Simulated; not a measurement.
# Nb4Ga4Ge4, a composed functional: a self-consistent calculation at fixed positions

Program: an electronic-structure code (development build), plane waves with its own PAW datasets. The cell is a known structure type with other elements put in, at an estimated volume. It was generated, and needn't be a real material.

## Input

Lengths are in Å, energies in eV and positions fractional. Keys for the starting density, mixing and convergence are left out.

```yaml
crystal:
  lattice:
    - [6.573808, 0.0, 0.0]
    - [0.0, 3.963859, 0.0]
    - [0.0, 0.0, 7.547739]
  atoms:
    - { symbol: Nb, position: [0.9746, 0.25, 0.6787] }
    - { symbol: Nb, position: [0.5254, 0.75, 0.1787] }
    - { symbol: Nb, position: [0.4746, 0.25, 0.8213] }
    - { symbol: Nb, position: [0.0254, 0.75, 0.3213] }
    - { symbol: Ga, position: [0.355, 0.25, 0.4382] }
    - { symbol: Ga, position: [0.145, 0.75, 0.9382] }
    - { symbol: Ga, position: [0.855, 0.25, 0.0618] }
    - { symbol: Ga, position: [0.645, 0.75, 0.5618] }
    - { symbol: Ge, position: [0.7389, 0.25, 0.3753] }
    - { symbol: Ge, position: [0.7611, 0.75, 0.8753] }
    - { symbol: Ge, position: [0.2389, 0.25, 0.1247] }
    - { symbol: Ge, position: [0.2611, 0.75, 0.6247] }
kpoints:
  mp_grid: { grid: [3, 5, 3], shift: [0.5, 0.0, 0.0] }
magnetization:
  spin_polarized: false
scf:
  occupations: { method: fermi_dirac }
  lower_state_search: "off"
hamiltonian:
  pseudopotentials: { kind: paw }
  xc: { exchange: r2scan, correlation: pbe }
basis:
  ecutwfc: 500
```

## Result

- Free energy: -50619.7414 eV per cell, -4218.3118 eV per atom (its zero depends on the PAW datasets)
- Energy extrapolated to zero smearing: -50619.6460 eV per cell
- Valence electrons: 160
- k-points at the start of the run: 12
- Spin: not polarised

Electrons near each atom are the smooth valence density's integral over a sphere (radii in Å: Nb 1.40, Ga 1.40, Ge 1.40). The spheres may overlap, only waves up to 11 Å⁻¹ are summed, and the values aren't ionic charges.

| Atom | Electrons |
|---|---|
| Nb 1 | 11.23 |
| Nb 2 | 11.23 |
| Nb 3 | 11.23 |
| Nb 4 | 11.23 |
| Ga 5 | 12.34 |
| Ga 6 | 12.34 |
| Ga 7 | 12.34 |
| Ga 8 | 12.34 |
| Ge 9 | 13.43 |
| Ge 10 | 13.43 |
| Ge 11 | 13.43 |
| Ge 12 | 13.43 |

Long-wave Fourier components of the smooth valence density, as its integral over the cell times exp(-iG·r), in electrons:

| h k l | d, Å | Re | Im |
|---|---|---|---|
| 1 0 1 | 4.957 | 10.5 | 0.00 |
| 1 0 -1 | 4.957 | 10.5 | 0.00 |
| 0 0 2 | 3.774 | 8.11 | 0.00 |
| 0 1 1 | 3.509 | -16.0 | 0.00 |
| 0 1 -1 | 3.509 | 16.0 | 0.00 |
| 2 0 0 | 3.287 | -21.6 | 0.00 |
| 1 0 2 | 3.273 | -15.8 | 0.00 |
| 1 0 -2 | 3.273 | 15.8 | 0.00 |
| 1 1 1 | 3.096 | -2.86 | 0.00 |
| 1 1 -1 | 3.096 | -2.86 | 0.00 |
| 1 -1 1 | 3.096 | 2.86 | 0.00 |
| 1 -1 -1 | 3.096 | 2.86 | 0.00 |
| 2 0 1 | 3.014 | 1.88 | 0.00 |
| 2 0 -1 | 3.014 | -1.88 | 0.00 |

This state isn't known to be the ground state.
